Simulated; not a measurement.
# Br8V2Co2, PBE: a self-consistent calculation at fixed positions

Program: an electronic-structure code (development build), plane waves with its own PAW datasets. The cell is a known structure type with other elements put in, then strained and with its atoms displaced. It was generated, and needn't be a real material.

## Input

Lengths are in Å, energies in eV and positions fractional. Keys for the starting density, mixing and convergence are left out.

```yaml
crystal:
  lattice:
    - [6.443798, -0.031044, -0.219862]
    - [-0.037808, 8.131133, -0.056559]
    - [-0.233125, -0.049241, 6.599544]
  atoms:
    - { symbol: Br, position: [0.2424, 0.370878, 0.38629] }
    - { symbol: Br, position: [0.749675, 0.376276, 0.102026] }
    - { symbol: Br, position: [0.763122, 0.619321, 0.61937] }
    - { symbol: Br, position: [0.246688, 0.623705, 0.886512] }
    - { symbol: V, position: [0.011219, 0.178619, 0.239821] }
    - { symbol: V, position: [0.013277, 0.808489, 0.760241] }
    - { symbol: Br, position: [0.206902, 0.120567, 0.928779] }
    - { symbol: Br, position: [0.772336, 0.110763, 0.567844] }
    - { symbol: Br, position: [0.786848, 0.878549, 0.070256] }
    - { symbol: Br, position: [0.204051, 0.909107, 0.444126] }
    - { symbol: Co, position: [0.510565, 0.672356, 0.244132] }
    - { symbol: Co, position: [0.511553, 0.328257, 0.747553] }
kpoints:
  mp_grid: { grid: [3, 3, 3], shift: [0.5, 0.5, 0.5] }
magnetization:
  spin_polarized: false
scf:
  occupations: { method: fermi_dirac }
  lower_state_search: "off"
hamiltonian:
  pseudopotentials: { kind: paw }
  xc: pbe
basis:
  ecutwfc: 420
```

## Result

- Free energy: -38342.9406 eV per cell, -3195.2450 eV per atom (its zero depends on the PAW datasets)
- Energy extrapolated to zero smearing: -38342.4644 eV per cell
- Valence electrons: 116
- k-points at the start of the run: 14
- Spin: not polarised

Electrons near each atom are the smooth valence density's integral over a sphere (radii in Å: Br 1.40, V 1.40, Co 1.39). The spheres may overlap, only waves up to 11 Å⁻¹ are summed, and the values aren't ionic charges.

| Atom | Electrons |
|---|---|
| Br 1 | 6.10 |
| Br 2 | 6.05 |
| Br 3 | 6.07 |
| Br 4 | 6.13 |
| V 5 | 11.95 |
| V 6 | 12.05 |
| Br 7 | 6.04 |
| Br 8 | 6.00 |
| Br 9 | 6.02 |
| Br 10 | 6.04 |
| Co 11 | 15.81 |
| Co 12 | 15.85 |

Long-wave Fourier components of the smooth valence density, as its integral over the cell times exp(-iG·r), in electrons:

| h k l | d, Å | Re | Im |
|---|---|---|---|
| 0 1 0 | 8.130 | -4.30 | -0.49 |
| 0 0 1 | 6.587 | 1.94 | 0.93 |
| 1 0 0 | 6.432 | -2.24 | 0.73 |
| 0 1 -1 | 5.156 | -3.72 | 2.36 |
| 0 1 1 | 5.081 | 2.06 | 0.13 |
| 1 -1 0 | 5.069 | 26.1 | -2.79 |
| 1 1 0 | 5.019 | 24.7 | -1.37 |
| 1 0 -1 | 4.771 | 0.81 | 0.23 |
| 1 0 1 | 4.450 | 0.90 | 0.36 |
| 1 1 -1 | 4.120 | 42.1 | -3.69 |
| 1 -1 -1 | 4.109 | -40.9 | 5.86 |
| 0 2 0 | 4.065 | -26.2 | -1.35 |
| 1 -1 1 | 3.932 | 43.2 | -3.44 |
| 1 1 1 | 3.876 | -40.6 | 1.91 |

This state isn't known to be the ground state.
